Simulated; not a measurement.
# K4ZnAs2, a composed functional: a self-consistent calculation at fixed positions

Program: an electronic-structure code (development build), plane waves with its own PAW datasets. The cell matches entry 8102969 of the Crystallography Open Database, at 0.970 times its volume per atom.

## Input

Lengths are in Å, energies in eV and positions fractional. Keys for the starting density, mixing and convergence are left out.

```yaml
crystal:
  lattice:
    - [5.69487, 0.0, 0.0]
    - [2.847039, 4.932587, 0.0]
    - [2.847306, 1.644196, 8.864997]
  atoms:
    - { symbol: K, position: [0.7912, 0.7912, 0.6264] }
    - { symbol: K, position: [0.2088, 0.2088, 0.3736] }
    - { symbol: K, position: [0.61521, 0.61521, 0.15437] }
    - { symbol: K, position: [0.38479, 0.38479, 0.84563] }
    - { symbol: Zn, position: [0.0, 0.0, 0.0] }
    - { symbol: As, position: [0.91465, 0.91465, 0.25605] }
    - { symbol: As, position: [0.08535, 0.08535, 0.74395] }
kpoints:
  mp_grid: { grid: [4, 4, 2], shift: [0.5, 0.5, 0.0] }
magnetization:
  spin_polarized: false
scf:
  occupations: { method: methfessel_paxton, width: 0.0361 }
  lower_state_search: "off"
hamiltonian:
  pseudopotentials: { kind: paw }
  xc: { exchange: { pbe: 0.78, slater: 0.22 }, correlation: pbesol }
basis:
  ecutwfc: 420
```

## Result

- Free energy: -19086.0761 eV per cell, -2726.5823 eV per atom (its zero depends on the PAW datasets)
- Energy extrapolated to zero smearing: -19086.0761 eV per cell
- Valence electrons: 78
- k-points at the start of the run: 16
- Spin: not polarised

Electrons near each atom are the smooth valence density's integral over a sphere (radii in Å: K 1.40, Zn 1.40, As 1.40). The spheres may overlap, only waves up to 11 Å⁻¹ are summed, and the values aren't ionic charges.

| Atom | Electrons |
|---|---|
| K 1 | 7.83 |
| K 2 | 7.83 |
| K 3 | 7.83 |
| K 4 | 7.83 |
| Zn 5 | 11.44 |
| As 6 | 14.06 |
| As 7 | 14.06 |

Long-wave Fourier components of the smooth valence density, as its integral over the cell times exp(-iG·r), in electrons:

| h k l | d, Å | Re | Im |
|---|---|---|---|
| 0 0 1 | 8.865 | 8.10 | 0.00 |
| 0 1 0 | 4.850 | 25.7 | 0.00 |
| 1 0 0 | 4.850 | 25.7 | 0.00 |
| 1 1 1 | 4.849 | 25.7 | 0.00 |
| 0 1 1 | 4.625 | 12.2 | 0.00 |
| 1 0 1 | 4.624 | 12.2 | 0.00 |
| 1 1 0 | 4.624 | 12.2 | 0.00 |
| 0 0 2 | 4.433 | -20.2 | 0.00 |
| 0 1 -1 | 3.962 | -9.04 | 0.00 |
| 1 0 -1 | 3.961 | -9.04 | 0.00 |
| 1 1 2 | 3.961 | -9.03 | 0.00 |
| 0 1 2 | 3.617 | 10.6 | 0.00 |
| 1 0 2 | 3.617 | 10.6 | 0.00 |
| 1 1 -1 | 3.616 | 10.6 | 0.00 |

This state isn't known to be the ground state.
